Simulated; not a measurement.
# MnPrTi2, PBE: a self-consistent calculation at fixed positions

Program: an electronic-structure code (development build), plane waves with its own PAW datasets. The cell is a known structure type with other elements put in, at an estimated volume. It was generated, and needn't be a real material.

## Input

Lengths are in Å, energies in eV and positions fractional. Keys for the starting density, mixing and convergence are left out.

```yaml
crystal:
  lattice:
    - [2.14447954, 3.71434336, 0.0]
    - [-2.14447954, 3.71434336, 0.0]
    - [0.0, -2.47622925, 5.33065161]
  atoms:
    - { symbol: Mn, position: [0.5, 0.5, 0.5], spin: 4.5 }
    - { symbol: Pr, position: [0.0, 0.0, 0.0], spin: -2.0 }
    - { symbol: Ti, position: [0.1888, 0.1888, 0.5664], spin: 1.0 }
    - { symbol: Ti, position: [0.8112, 0.8112, 0.4336], spin: -1.0 }
kpoints:
  mp_grid: { grid: [5, 5, 4], shift: [0.5, 0.5, 0.0] }
magnetization:
  spin_polarized: true
scf:
  occupations: { method: fermi_dirac }
hamiltonian:
  pseudopotentials: { kind: paw }
  xc: pbe
basis:
  ecutwfc: 420
```

## Result

- Free energy: -15831.1101 eV per cell, -3957.7775 eV per atom (its zero depends on the PAW datasets)
- Energy extrapolated to zero smearing: -15830.9404 eV per cell
- Valence electrons: 52
- k-points at the start of the run: 33
- Spin: collinear
- Total spin moment of the cell: about -3.0 μB

Electrons near each atom are the smooth valence density's integral over a sphere (radii in Å: Mn 1.40, Pr 1.40, Ti 1.40). The spheres may overlap, only waves up to 11 Å⁻¹ are summed, and the values aren't ionic charges. The spin moments are the program's own, from other spheres that don't overlap.

| Atom | Electrons | Spin moment, μB |
|---|---|---|
| Mn 1 | 14.77 | 1.17 |
| Pr 2 | 10.44 | -2.25 |
| Ti 3 | 11.26 | -0.56 |
| Ti 4 | 11.26 | -0.56 |

Long-wave Fourier components of the smooth valence density, as its integral over the cell times exp(-iG·r), in electrons:

| h k l | d, Å | Re | Im |
|---|---|---|---|
| 0 0 1 | 5.331 | -22.0 | 0.00 |
| 0 1 0 | 3.618 | 1.77 | 0.00 |
| 1 0 0 | 3.618 | 1.77 | 0.00 |
| 1 1 -1 | 3.618 | 1.78 | 0.00 |
| 0 1 -1 | 3.369 | 6.31 | 0.00 |
| 1 0 -1 | 3.369 | 6.31 | 0.00 |
| 1 1 0 | 3.369 | 6.31 | 0.00 |
| 0 1 1 | 2.721 | 14.9 | 0.00 |
| 1 0 1 | 2.721 | 14.9 | 0.00 |
| 1 1 -2 | 2.721 | 14.8 | 0.00 |
| 0 0 2 | 2.665 | 23.1 | 0.00 |
| 0 1 -2 | 2.424 | 6.37 | 0.00 |
| 1 0 -2 | 2.424 | 6.37 | 0.00 |
| 1 1 1 | 2.424 | 6.37 | 0.00 |

This state isn't known to be the ground state. An open f shell has many self-consistent states, and a run often ends in a higher one.
